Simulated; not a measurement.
# Cl2H2Ca2, a composed functional: a self-consistent calculation at fixed positions

Program: an electronic-structure code (development build), plane waves with its own PAW datasets. The cell is a slab in vacuum. It was generated, and needn't be a real material.

## Input

Lengths are in Å, energies in eV and positions fractional. Keys for the starting density, mixing and convergence are left out.

```yaml
crystal:
  lattice:
    - [5.49003, 0.0, 0.0]
    - [0.01874, 6.954486, 0.0]
    - [0.0, 0.0, 18.50951948]
  atoms:
    - { symbol: Cl, position: [0.887364, 0.647019, 0.53229563] }
    - { symbol: Cl, position: [0.377935, 0.34684, 0.53443241] }
    - { symbol: H, position: [0.142249, 0.999805, 0.45922316] }
    - { symbol: H, position: [0.626929, 9.0e-06, 0.46348445] }
    - { symbol: Ca, position: [0.867321, 0.194108, 0.52920501] }
    - { symbol: Ca, position: [0.370357, 0.77695, 0.54077684] }
kpoints:
  mp_grid: { grid: [4, 3, 1], shift: [0.5, 0.0, 0.0] }
magnetization:
  spin_polarized: false
scf:
  occupations: { method: methfessel_paxton, width: 0.0155 }
  lower_state_search: "off"
hamiltonian:
  pseudopotentials: { kind: paw }
  xc: { exchange: pbe, correlation: none }
efield:
  axis: 3
  dipole_correction: true
  amplitude: -0.149
basis:
  ecutwfc: 420
```

## Result

- Free energy: -5748.2628 eV per cell, -958.0438 eV per atom (its zero depends on the PAW datasets)
- Energy extrapolated to zero smearing: -5748.2630 eV per cell
- Valence electrons: 36
- k-points at the start of the run: 6
- Spin: not polarised

Electrons near each atom are the smooth valence density's integral over a sphere (radii in Å: Cl 1.28, H 0.66, Ca 1.40). The spheres may overlap, only waves up to 11 Å⁻¹ are summed, and the values aren't ionic charges.

| Atom | Electrons |
|---|---|
| Cl 1 | 6.17 |
| Cl 2 | 6.17 |
| H 3 | 0.59 |
| H 4 | 0.61 |
| Ca 5 | 8.30 |
| Ca 6 | 8.28 |

Long-wave Fourier components of the smooth valence density, as the integral over the cell of the density times exp(-iG·r), in electrons:

| h k l | d, Å | Re | Im |
|---|---|---|---|
| 0 0 1 | 18.509 | -34.5 | 6.45 |
| 0 0 2 | 9.255 | 30.3 | -11.9 |
| 0 1 0 | 6.955 | -0.90 | 0.24 |
| 0 1 1 | 6.510 | 0.29 | -1.48 |
| 0 1 -1 | 6.510 | 1.32 | 1.23 |
| 0 0 3 | 6.170 | -24.3 | 15.7 |
| 0 1 2 | 5.560 | 0.36 | 2.26 |
| 0 1 -2 | 5.560 | -1.50 | -2.63 |
| 1 0 0 | 5.490 | 0.06 | -0.21 |
| 1 0 1 | 5.263 | 0.30 | -0.28 |
| 1 0 -1 | 5.263 | -0.57 | 0.49 |
| 1 0 2 | 4.722 | -0.41 | 0.89 |
| 1 0 -2 | 4.722 | 1.14 | -0.48 |
| 0 0 4 | 4.627 | 17.6 | -17.7 |

This state isn't known to be the ground state.
